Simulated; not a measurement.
# Ni2Sb2, a composed functional: a self-consistent calculation at fixed positions

Program: an electronic-structure code (development build), plane waves with its own PAW datasets. The cell matches entry 9008903 of the Crystallography Open Database, at 0.976 times its volume per atom.

## Input

Lengths are in Å, energies in eV and positions fractional. Keys for the starting density, mixing and convergence are left out.

```yaml
crystal:
  lattice:
    - [3.90849394, 0.0, 0.0]
    - [-1.95424697, 3.38485495, 0.0]
    - [0.0, 0.0, 5.09889819]
  atoms:
    - { symbol: Ni, position: [0.0, 0.0, 0.0] }
    - { symbol: Ni, position: [0.0, 0.0, 0.5] }
    - { symbol: Sb, position: [0.33333, 0.66667, 0.25] }
    - { symbol: Sb, position: [0.66666, 0.33333, 0.75] }
kpoints:
  mp_grid: { grid: [5, 5, 4], shift: [0.0, 0.0, 0.0] }
magnetization:
  spin_polarized: false
scf:
  occupations: { method: cold, width: 0.1543 }
  lower_state_search: "off"
hamiltonian:
  pseudopotentials: { kind: paw }
  xc:
    exchange: { pbe: { weight: 1.0, kappa: 1.149, mu: 0.1479 } }
    correlation: pbe
basis:
  ecutwfc: 420
```

## Result

- Free energy: -24471.6235 eV per cell, -6117.9059 eV per atom (its zero depends on the PAW datasets)
- Energy extrapolated to zero smearing: -24471.6256 eV per cell
- Valence electrons: 66
- k-points at the start of the run: 15
- Spin: not polarised

Electrons near each atom are the smooth valence density's integral over a sphere (radii in Å: Ni 1.38, Sb 1.40). The spheres may overlap, only waves up to 11 Å⁻¹ are summed, and the values aren't ionic charges.

| Atom | Electrons |
|---|---|
| Ni 1 | 17.98 |
| Ni 2 | 17.98 |
| Sb 3 | 13.29 |
| Sb 4 | 13.29 |

Long-wave Fourier components of the smooth valence density, as its integral over the cell times exp(-iG·r), in electrons:

| h k l | d, Å | Re | Im |
|---|---|---|---|
| 0 1 0 | 3.385 | 19.1 | 0.00 |
| 1 0 0 | 3.385 | 19.1 | 0.00 |
| 1 -1 0 | 3.385 | 19.1 | 0.00 |
| 0 1 1 | 2.820 | 14.5 | 0.00 |
| 0 1 -1 | 2.820 | -14.5 | 0.00 |
| 1 0 1 | 2.820 | -14.5 | 0.00 |
| 1 0 -1 | 2.820 | 14.5 | 0.00 |
| 1 -1 1 | 2.820 | 14.5 | 0.00 |
| 1 -1 -1 | 2.820 | -14.5 | 0.00 |
| 0 0 2 | 2.549 | 9.65 | 0.00 |
| 0 1 2 | 2.036 | 27.2 | 0.00 |
| 0 1 -2 | 2.036 | 27.2 | 0.00 |
| 1 0 2 | 2.036 | 27.2 | 0.00 |
| 1 0 -2 | 2.036 | 27.2 | 0.00 |

This state isn't known to be the ground state.
